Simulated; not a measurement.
# PrSb, PBE: a self-consistent calculation at fixed positions

Program: an electronic-structure code (development build), plane waves with its own PAW datasets. The cell is a known structure type with other elements put in, at an estimated volume. It was generated, and needn't be a real material.

## Input

Lengths are in Å, energies in eV and positions fractional. Keys for the starting density, mixing and convergence are left out.

```yaml
crystal:
  lattice:
    - [0.0, 3.137946, 3.137946]
    - [3.137946, 0.0, 3.137946]
    - [3.137946, 3.137946, 0.0]
  atoms:
    - { symbol: Pr, position: [0.0, 0.0, 0.0] }
    - { symbol: Sb, position: [0.5, 0.5, 0.5] }
kpoints:
  mp_grid: { grid: [5, 5, 5], shift: [0.0, 0.0, 0.0] }
magnetization:
  spin_polarized: false
scf:
  occupations: { method: fermi_dirac }
  lower_state_search: "off"
hamiltonian:
  pseudopotentials: { kind: paw }
  xc: pbe
basis:
  ecutwfc: 420
```

## Result

- Free energy: -13420.7360 eV per cell, -6710.3680 eV per atom (its zero depends on the PAW datasets)
- Energy extrapolated to zero smearing: -13420.4980 eV per cell
- Valence electrons: 28
- k-points at the start of the run: 10
- Spin: not polarised

Electrons near each atom are the smooth valence density's integral over a sphere (radii in Å: Pr 1.40, Sb 1.40). The spheres may overlap, only waves up to 11 Å⁻¹ are summed, and the values aren't ionic charges.

| Atom | Electrons |
|---|---|
| Pr 1 | 10.42 |
| Sb 2 | 13.30 |

Long-wave Fourier components of the smooth valence density, as its integral over the cell times exp(-iG·r), in electrons:

| h k l | d, Å | Re | Im |
|---|---|---|---|
| 0 1 0 | 3.623 | -3.27 | 0.00 |
| 1 0 0 | 3.623 | -3.27 | 0.00 |
| 1 1 1 | 3.623 | -3.27 | 0.00 |
| 0 0 1 | 3.623 | -3.27 | 0.00 |
| 0 1 1 | 3.138 | 15.1 | 0.00 |
| 1 0 1 | 3.138 | 15.1 | 0.00 |
| 1 1 0 | 3.138 | 15.1 | 0.00 |
| 1 2 1 | 2.219 | 9.79 | 0.00 |
| 2 1 1 | 2.219 | 9.79 | 0.00 |
| 1 1 2 | 2.219 | 9.79 | 0.00 |
| 1 -1 0 | 2.219 | 9.79 | 0.00 |
| 0 1 -1 | 2.219 | 9.79 | 0.00 |
| 1 0 -1 | 2.219 | 9.79 | 0.00 |
| 1 2 2 | 1.892 | -3.34 | 0.00 |

This state isn't known to be the ground state.
